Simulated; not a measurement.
# Nb2Cr4, r2SCAN: a self-consistent calculation at fixed positions

Program: an electronic-structure code (development build), plane waves with its own PAW datasets. The cell is strained, with displaced atoms. It was generated, and needn't be a real material.

## Input

Lengths are in Å, energies in eV and positions fractional. Keys for the starting density, mixing and convergence are left out.

```yaml
crystal:
  lattice:
    - [-0.018724, 3.324063, 3.42624]
    - [3.340728, -0.014593, 3.422109]
    - [3.341909, 3.321113, -0.015774]
  atoms:
    - { symbol: Nb, position: [0.011074, 0.028335, 0.968505] }
    - { symbol: Nb, position: [0.259428, 0.249079, 0.234324] }
    - { symbol: Cr, position: [0.662384, 0.645469, 0.596052] }
    - { symbol: Cr, position: [0.1073, 0.698413, 0.56957] }
    - { symbol: Cr, position: [0.627264, 0.60886, 0.120913] }
    - { symbol: Cr, position: [0.602774, 0.127084, 0.645964] }
kpoints:
  mp_grid: { grid: [5, 5, 5], shift: [0.0, 0.5, 0.5] }
magnetization:
  spin_polarized: false
scf:
  occupations: { method: methfessel_paxton, width: 0.0132 }
  lower_state_search: "off"
hamiltonian:
  pseudopotentials: { kind: paw }
  xc: r2scan
basis:
  ecutwfc: 500
```

## Result

- Free energy: -22655.8497 eV per cell, -3775.9750 eV per atom (its zero depends on the PAW datasets)
- Energy extrapolated to zero smearing: -22655.8497 eV per cell
- Valence electrons: 82
- k-points at the start of the run: 63
- Spin: not polarised

Electrons near each atom are the smooth valence density's integral over a sphere (radii in Å: Nb 1.40, Cr 1.40). The spheres may overlap, only waves up to 11 Å⁻¹ are summed, and the values aren't ionic charges.

| Atom | Electrons |
|---|---|
| Nb 1 | 11.64 |
| Nb 2 | 11.61 |
| Cr 3 | 14.31 |
| Cr 4 | 14.35 |
| Cr 5 | 14.23 |
| Cr 6 | 14.32 |

Long-wave Fourier components of the smooth valence density, as its integral over the cell times exp(-iG·r), in electrons:

| h k l | d, Å | Re | Im |
|---|---|---|---|
| 1 0 0 | 3.901 | -5.37 | 7.63 |
| 0 0 1 | 3.896 | -8.26 | 5.04 |
| 0 1 0 | 3.895 | -2.37 | 7.87 |
| 1 1 1 | 3.873 | -5.03 | -9.51 |
| 1 1 0 | 3.432 | -0.75 | -1.49 |
| 0 1 1 | 3.351 | -0.38 | -0.77 |
| 1 0 1 | 3.330 | -5.14 | -0.36 |
| 1 0 -1 | 2.405 | 9.13 | -1.06 |
| 0 1 -1 | 2.394 | 6.93 | -12.0 |
| 1 2 1 | 2.390 | 9.26 | -0.17 |
| 2 1 1 | 2.386 | 10.6 | 3.48 |
| 1 -1 0 | 2.368 | 11.1 | -6.92 |
| 1 1 2 | 2.356 | 9.22 | 1.97 |
| 1 1 -1 | 2.063 | 12.8 | -13.5 |

This state isn't known to be the ground state.
